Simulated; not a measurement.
# Cu2Ga2Se4, a composed functional: a self-consistent calculation at fixed positions

Program: an electronic-structure code (development build), plane waves with its own PAW datasets. The cell is a known structure type with other elements put in, at an estimated volume. It was generated, and needn't be a real material.

## Input

Lengths are in Å, energies in eV and positions fractional. Keys for the starting density, mixing and convergence are left out.

```yaml
crystal:
  lattice:
    - [0.0, 5.545574, 0.0]
    - [5.545574, 0.0, 0.0]
    - [2.772787, 2.772787, -5.430538]
  atoms:
    - { symbol: Cu, position: [0.0, 0.0, 0.0] }
    - { symbol: Cu, position: [0.75, 0.25, 0.5] }
    - { symbol: Ga, position: [0.5, 0.5, 0.0] }
    - { symbol: Ga, position: [0.25, 0.75, 0.5] }
    - { symbol: Se, position: [0.375, 0.397, 0.75] }
    - { symbol: Se, position: [0.603, 0.125, 0.25] }
    - { symbol: Se, position: [0.875, 0.853, 0.75] }
    - { symbol: Se, position: [0.147, 0.625, 0.25] }
kpoints:
  mp_grid: { grid: [4, 4, 4], shift: [0.0, 0.0, 0.0] }
magnetization:
  spin_polarized: false
scf:
  occupations: { method: fermi_dirac }
  lower_state_search: "off"
hamiltonian:
  pseudopotentials: { kind: paw }
  xc:
    exchange: { pbe: { weight: 1.0, kappa: 0.955, mu: 0.2549 } }
    correlation: pbe
total_charge: 1
basis:
  ecutwfc: 420
```

## Result

- Free energy: -42855.3190 eV per cell, -5356.9149 eV per atom (its zero depends on the PAW datasets)
- Energy extrapolated to zero smearing: -42855.2437 eV per cell
- Valence electrons: 127
- k-points at the start of the run: 13
- Spin: not polarised

Electrons near each atom are the smooth valence density's integral over a sphere (radii in Å: Cu 1.40, Ga 1.40, Se 1.40). The spheres may overlap, only waves up to 11 Å⁻¹ are summed, and the values aren't ionic charges.

| Atom | Electrons |
|---|---|
| Cu 1 | 18.41 |
| Cu 2 | 18.41 |
| Ga 3 | 12.38 |
| Ga 4 | 12.38 |
| Se 5 | 15.18 |
| Se 6 | 15.18 |
| Se 7 | 15.18 |
| Se 8 | 15.18 |

Long-wave Fourier components of the smooth valence density, as its integral over the cell times exp(-iG·r), in electrons:

| h k l | d, Å | Re | Im |
|---|---|---|---|
| 0 1 0 | 4.939 | 3.34 | -3.34 |
| 0 1 1 | 4.939 | 3.34 | 3.34 |
| 1 0 0 | 4.939 | 3.34 | 3.34 |
| 1 0 1 | 4.939 | 3.34 | -3.34 |
| 1 1 0 | 3.179 | 48.4 | 44.7 |
| 1 1 2 | 3.179 | 48.4 | -44.7 |
| 1 -1 1 | 3.179 | 48.4 | 44.7 |
| 1 -1 -1 | 3.179 | 48.4 | -44.7 |
| 0 1 2 | 3.031 | 7.70 | -7.70 |
| 0 1 -1 | 3.031 | 7.70 | 7.70 |
| 1 0 2 | 3.031 | 7.70 | 7.70 |
| 1 0 -1 | 3.031 | 7.70 | -7.70 |
| 0 2 1 | 2.773 | 4.90 | 0.00 |
| 2 0 1 | 2.773 | 4.90 | 0.00 |

This state isn't known to be the ground state.
